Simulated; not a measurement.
# N2Al2, BLYP: a self-consistent calculation at fixed positions

Program: an electronic-structure code (development build), plane waves with its own PAW datasets. The cell is a crystal's, with a point defect. It was generated, and needn't be a real material.

## Input

Lengths are in Å, energies in eV and positions fractional. Keys for the starting density, mixing and convergence are left out.

```yaml
crystal:
  lattice:
    - [1.468458, 2.675172, 0.078418]
    - [-1.524868, 2.707741, 0.066999]
    - [0.018647, 0.137094, 5.059088]
  atoms:
    - { symbol: "N", position: [0.339387, 0.369118, 0.006352] }
    - { symbol: Al, position: [0.690684, 0.642883, 0.515983] }
    - { symbol: "N", position: [0.365606, 0.265814, 0.35611] }
    - { symbol: Al, position: [0.672745, 0.649821, 0.895034] }
kpoints:
  mp_grid: { grid: [7, 7, 4], shift: [0.5, 0.5, 0.5] }
magnetization:
  spin_polarized: false
scf:
  occupations: { method: fermi_dirac }
  lower_state_search: "off"
hamiltonian:
  pseudopotentials: { kind: paw }
  xc: blyp
basis:
  ecutwfc: 420
```

## Result

- Free energy: -1850.2063 eV per cell, -462.5516 eV per atom (its zero depends on the PAW datasets)
- Energy extrapolated to zero smearing: -1850.2048 eV per cell
- Valence electrons: 16
- k-points at the start of the run: 98
- Spin: not polarised

Electrons near each atom are the smooth valence density's integral over a sphere (radii in Å: N 1.02, Al 1.40). The spheres may overlap, only waves up to 11 Å⁻¹ are summed, and the values aren't ionic charges.

| Atom | Electrons |
|---|---|
| N 1 | 5.09 |
| Al 2 | 3.44 |
| N 3 | 4.98 |
| Al 4 | 3.88 |

Long-wave Fourier components of the smooth valence density, as its integral over the cell times exp(-iG·r), in electrons:

| h k l | d, Å | Re | Im |
|---|---|---|---|
| 0 0 1 | 5.053 | 1.28 | -2.35 |
| 1 1 0 | 2.688 | -3.28 | 4.70 |
| 0 1 0 | 2.639 | -2.80 | -4.77 |
| 1 0 0 | 2.591 | -3.85 | -4.25 |
| 0 0 2 | 2.527 | 2.56 | 2.98 |
| 1 1 1 | 2.428 | 2.45 | 2.86 |
| 0 1 1 | 2.358 | -3.94 | -0.27 |
| 1 0 1 | 2.338 | -2.06 | 0.18 |
| 1 1 -1 | 2.322 | -1.19 | 0.15 |
| 0 1 -1 | 2.321 | 0.59 | -0.38 |
| 1 0 -1 | 2.275 | 1.41 | -2.23 |
| 1 1 2 | 1.893 | -1.58 | 0.60 |
| 0 1 2 | 1.843 | 0.70 | -1.25 |
| 1 0 2 | 1.840 | 0.72 | -2.64 |

This state isn't known to be the ground state.
